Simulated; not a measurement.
# Rh3SbB2, HSE06: a self-consistent calculation at fixed positions

Program: an electronic-structure code (development build), plane waves with its own PAW datasets. The cell is a crystal's, with a point defect. It was generated, and needn't be a real material.

## Input

Lengths are in Å, energies in eV and positions fractional. Keys for the starting density, mixing and convergence are left out.

```yaml
crystal:
  lattice:
    - [5.401378, 0.005886, -0.117373]
    - [-2.695591, 4.699365, -0.032375]
    - [-0.061721, -0.055293, 2.867131]
  atoms:
    - { symbol: Rh, position: [0.469951, 0.000594, 0.018817] }
    - { symbol: Rh, position: [0.470173, 0.479675, 0.93193] }
    - { symbol: Rh, position: [0.037556, 0.525926, 0.060754] }
    - { symbol: Sb, position: [0.011184, 0.974473, 0.59661] }
    - { symbol: B, position: [0.360038, 0.673256, 0.493618] }
    - { symbol: B, position: [0.699016, 0.359711, 0.45427] }
kpoints:
  mp_grid: { grid: [2, 2, 4], shift: [0, 0, 0] }
magnetization:
  spin_polarized: false
scf:
  occupations: { method: fermi_dirac }
hamiltonian:
  pseudopotentials: { kind: paw }
  xc: hse06
basis:
  ecutwfc: 420
```

## Result

The hybrid ran on the mesh above. Its free energy and density were then corrected to a 4×4×6 mesh, by adding the change that a PBE run showed between the two meshes.

- Free energy: -26015.0200 eV per cell, -4335.8367 eV per atom (its zero depends on the PAW datasets)
- Valence electrons: 72
- k-points at the start of the run: 12
- Spin: not polarised

Electrons near each atom are the smooth valence density's integral over a sphere (radii in Å: Rh 1.40, Sb 1.40, B 1.15). The spheres may overlap, only waves up to 11 Å⁻¹ are summed, and the values aren't ionic charges.

| Atom | Electrons |
|---|---|
| Rh 1 | 16.91 |
| Rh 2 | 17.01 |
| Rh 3 | 17.08 |
| Sb 4 | 13.14 |
| B 5 | 3.67 |
| B 6 | 3.12 |

Long-wave Fourier components of the smooth valence density, as its integral over the cell times exp(-iG·r), in electrons:

| h k l | d, Å | Re | Im |
|---|---|---|---|
| 0 1 0 | 4.700 | -4.45 | 2.56 |
| 1 0 0 | 4.683 | -4.22 | -8.91 |
| 1 -1 0 | 4.679 | -4.24 | -3.27 |
| 0 0 1 | 2.864 | 19.8 | 3.59 |
| 1 1 0 | 2.711 | 0.83 | 5.14 |
| 1 -2 0 | 2.709 | 0.05 | -3.41 |
| 2 -1 0 | 2.699 | 0.08 | 1.22 |
| 1 0 -1 | 2.507 | -14.2 | -3.25 |
| 0 1 -1 | 2.488 | -12.5 | -3.76 |
| 1 -1 -1 | 2.462 | -14.4 | -11.7 |
| 1 -1 1 | 2.423 | -13.0 | 12.7 |
| 0 1 1 | 2.405 | -11.8 | 2.03 |
| 1 0 1 | 2.384 | -13.0 | -6.08 |
| 0 2 0 | 2.350 | 30.4 | 1.64 |

This state isn't known to be the ground state.
